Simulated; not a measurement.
# CsF6As, r2SCAN: a self-consistent calculation at fixed positions

Program: an electronic-structure code (development build), plane waves with its own PAW datasets. The cell is a known structure type with other elements put in, at an estimated volume. It was generated, and needn't be a real material.

## Input

Lengths are in Å, energies in eV and positions fractional. Keys for the starting density, mixing and convergence are left out.

```yaml
crystal:
  lattice:
    - [3.840783, 2.217474, 2.671597]
    - [-3.840783, 2.217474, 2.671597]
    - [0.0, -4.434957, 2.671597]
  atoms:
    - { symbol: Cs, position: [0.5, 0.5, 0.5] }
    - { symbol: F, position: [0.716, 0.789, 0.103] }
    - { symbol: F, position: [0.103, 0.716, 0.789] }
    - { symbol: F, position: [0.789, 0.103, 0.716] }
    - { symbol: F, position: [0.284, 0.211, 0.897] }
    - { symbol: F, position: [0.897, 0.284, 0.211] }
    - { symbol: F, position: [0.211, 0.897, 0.284] }
    - { symbol: As, position: [0.0, 0.0, 0.0] }
kpoints:
  mp_grid: { grid: [4, 4, 4], shift: [0.0, 0.0, 0.0] }
magnetization:
  spin_polarized: false
scf:
  occupations: { method: fermi_dirac }
  lower_state_search: "off"
hamiltonian:
  pseudopotentials: { kind: paw }
  xc: r2scan
basis:
  ecutwfc: 500
```

## Result

- Free energy: -15411.1837 eV per cell, -1926.3980 eV per atom (its zero depends on the PAW datasets)
- Energy extrapolated to zero smearing: -15411.1837 eV per cell
- Valence electrons: 66
- k-points at the start of the run: 14
- Spin: not polarised

Electrons near each atom are the smooth valence density's integral over a sphere (radii in Å: Cs 1.40, F 0.96, As 1.40). The spheres may overlap, only waves up to 11 Å⁻¹ are summed, and the values aren't ionic charges.

| Atom | Electrons |
|---|---|
| Cs 1 | 6.68 |
| F 2 | 6.67 |
| F 3 | 6.67 |
| F 4 | 6.67 |
| F 5 | 6.67 |
| F 6 | 6.67 |
| F 7 | 6.67 |
| As 8 | 14.95 |

Long-wave Fourier components of the smooth valence density, as its integral over the cell times exp(-iG·r), in electrons:

| h k l | d, Å | Re | Im |
|---|---|---|---|
| 0 0 1 | 5.119 | 17.1 | 0.00 |
| 0 1 0 | 5.119 | 17.1 | 0.00 |
| 1 0 0 | 5.119 | 17.1 | 0.00 |
| 0 1 -1 | 3.841 | 12.3 | 0.00 |
| 1 -1 0 | 3.841 | 12.3 | 0.00 |
| 1 0 -1 | 3.841 | 12.3 | 0.00 |
| 0 1 1 | 3.433 | 16.5 | 0.00 |
| 1 0 1 | 3.433 | 16.5 | 0.00 |
| 1 1 0 | 3.433 | 16.5 | 0.00 |
| 1 1 -1 | 3.072 | 13.3 | 0.00 |
| 1 -1 1 | 3.072 | 13.3 | 0.00 |
| 1 -1 -1 | 3.072 | 13.3 | 0.00 |
| 1 1 1 | 2.672 | -17.0 | 0.00 |
| 0 0 2 | 2.559 | -4.29 | 0.00 |

This state isn't known to be the ground state.
